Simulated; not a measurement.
# Zn2O2, r2SCAN: a self-consistent calculation at fixed positions

Program: an electronic-structure code (development build), plane waves with its own PAW datasets. The cell is disordered. It was generated, and needn't be a real material.

## Input

Lengths are in Å, energies in eV and positions fractional. Keys for the starting density, mixing and convergence are left out.

```yaml
crystal:
  lattice:
    - [2.761478, -0.187669, 0.21891]
    - [0.110635, 3.999196, -0.220914]
    - [0.843393, -0.666325, 4.604397]
  atoms:
    - { symbol: Zn, position: [0.124835, 0.849318, 0.662465] }
    - { symbol: Zn, position: [0.857393, 0.271622, 0.351204] }
    - { symbol: O, position: [0.524788, 0.239335, 0.940823] }
    - { symbol: O, position: [0.625045, 0.726889, 0.185471] }
kpoints:
  mp_grid: { grid: [7, 5, 4], shift: [0.5, 0.0, 0.0] }
magnetization:
  spin_polarized: false
scf:
  occupations: { method: fermi_dirac }
  lower_state_search: "off"
hamiltonian:
  pseudopotentials: { kind: paw }
  xc: r2scan
basis:
  ecutwfc: 500
```

## Result

- Free energy: -7783.3671 eV per cell, -1945.8418 eV per atom (its zero depends on the PAW datasets)
- Energy extrapolated to zero smearing: -7783.3454 eV per cell
- Valence electrons: 36
- k-points at the start of the run: 71
- Spin: not polarised

Electrons near each atom are the smooth valence density's integral over a sphere (radii in Å: Zn 1.40, O 0.95). The spheres may overlap, only waves up to 11 Å⁻¹ are summed, and the values aren't ionic charges.

| Atom | Electrons |
|---|---|
| Zn 1 | 10.97 |
| Zn 2 | 11.00 |
| O 3 | 5.45 |
| O 4 | 5.40 |

Long-wave Fourier components of the smooth valence density, as its integral over the cell times exp(-iG·r), in electrons:

| h k l | d, Å | Re | Im |
|---|---|---|---|
| 0 0 1 | 4.483 | -3.98 | -2.48 |
| 0 1 0 | 3.934 | 3.88 | -1.74 |
| 0 1 -1 | 3.271 | 5.01 | -7.15 |
| 0 1 1 | 2.719 | -8.18 | 4.48 |
| 1 0 0 | 2.678 | 3.59 | 4.08 |
| 1 0 1 | 2.619 | 1.38 | 2.80 |
| 1 -1 1 | 2.290 | 16.6 | 0.32 |
| 0 0 2 | 2.241 | -5.04 | 0.36 |
| 1 1 0 | 2.220 | 9.96 | -3.25 |
| 1 -1 0 | 2.208 | -5.21 | -4.55 |
| 0 1 -2 | 2.123 | -16.8 | -1.09 |
| 1 1 1 | 2.084 | -14.9 | 7.93 |
| 1 0 -1 | 2.074 | -18.5 | -0.92 |
| 1 0 2 | 1.993 | -11.6 | -1.23 |

This state isn't known to be the ground state.
